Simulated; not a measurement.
# S2O8H4, a composed functional: a self-consistent calculation at fixed positions

Program: an electronic-structure code (development build), plane waves with its own PAW datasets. The cell is a crystal's, with a point defect. It was generated, and needn't be a real material.

## Input

Lengths are in Å, energies in eV and positions fractional. Keys for the starting density, mixing and convergence are left out.

```yaml
crystal:
  lattice:
    - [7.3e-05, 4.678104, -0.114105]
    - [4.012857, -2.338989, 0.180694]
    - [-1.190061, 2.532772, -7.943582]
  atoms:
    - { symbol: S, position: [0.055023, 0.736307, 0.752622] }
    - { symbol: S, position: [0.93935, 0.259605, 0.248847] }
    - { symbol: O, position: [0.77258, 0.528306, 0.814478] }
    - { symbol: O, position: [0.068255, 0.973476, 0.676122] }
    - { symbol: O, position: [0.248215, 0.508558, 0.176815] }
    - { symbol: O, position: [0.934072, 0.013743, 0.322233] }
    - { symbol: O, position: [0.287185, 0.904214, 0.877831] }
    - { symbol: O, position: [0.280645, 0.615349, 0.613334] }
    - { symbol: H, position: [0.704444, 0.074649, 0.105895] }
    - { symbol: O, position: [0.727375, 0.417259, 0.393641] }
    - { symbol: H, position: [0.493786, 0.115248, 0.864509] }
    - { symbol: O, position: [0.226861, 0.386109, 0.635595] }
    - { symbol: H, position: [0.538025, 0.881986, 0.130389] }
    - { symbol: H, position: [0.756223, 0.60156, 0.360397] }
kpoints:
  mp_grid: { grid: [5, 5, 3], shift: [0.5, 0.5, 0.0] }
magnetization:
  spin_polarized: false
scf:
  occupations: { method: fermi_dirac }
  lower_state_search: "off"
hamiltonian:
  pseudopotentials: { kind: paw }
  xc: { exchange: { slater: 0.73, pbe: 0.27 }, correlation: vwn5 }
basis:
  ecutwfc: 420
```

## Result

- Free energy: -6292.8672 eV per cell, -449.4905 eV per atom (its zero depends on the PAW datasets)
- Energy extrapolated to zero smearing: -6292.7858 eV per cell
- Valence electrons: 64
- k-points at the start of the run: 38
- Spin: not polarised

Electrons near each atom are the smooth valence density's integral over a sphere (radii in Å: S 1.32, O 0.95, H 0.66). The spheres may overlap, only waves up to 11 Å⁻¹ are summed, and the values aren't ionic charges.

| Atom | Electrons |
|---|---|
| S 1 | 11.92 |
| S 2 | 9.20 |
| O 3 | 6.31 |
| O 4 | 6.06 |
| O 5 | 5.97 |
| O 6 | 5.92 |
| O 7 | 6.09 |
| O 8 | 7.16 |
| H 9 | 0.76 |
| O 10 | 6.06 |
| H 11 | 0.99 |
| O 12 | 6.90 |
| H 13 | 0.67 |
| H 14 | 1.19 |

Long-wave Fourier components of the smooth valence density, as its integral over the cell times exp(-iG·r), in electrons:

| h k l | d, Å | Re | Im |
|---|---|---|---|
| 0 0 1 | 7.839 | -7.30 | 7.29 |
| 1 -1 1 | 4.014 | 8.09 | -3.93 |
| 1 0 0 | 3.957 | 12.7 | -8.24 |
| 0 1 0 | 3.949 | -6.65 | 2.03 |
| 0 0 2 | 3.920 | -17.9 | -0.49 |
| 1 0 1 | 3.863 | 6.44 | -0.26 |
| 0 1 -1 | 3.813 | 14.9 | 3.45 |
| 1 -1 0 | 3.765 | -0.49 | -0.04 |
| 1 -1 2 | 3.407 | 16.6 | -4.49 |
| 0 1 1 | 3.297 | -5.34 | 3.51 |
| 1 0 -1 | 3.274 | -14.5 | -0.94 |
| 1 0 2 | 3.121 | -28.6 | -0.51 |
| 0 1 -2 | 3.072 | -0.11 | -6.02 |
| 1 -1 -1 | 2.994 | -16.9 | -2.20 |

This state isn't known to be the ground state.
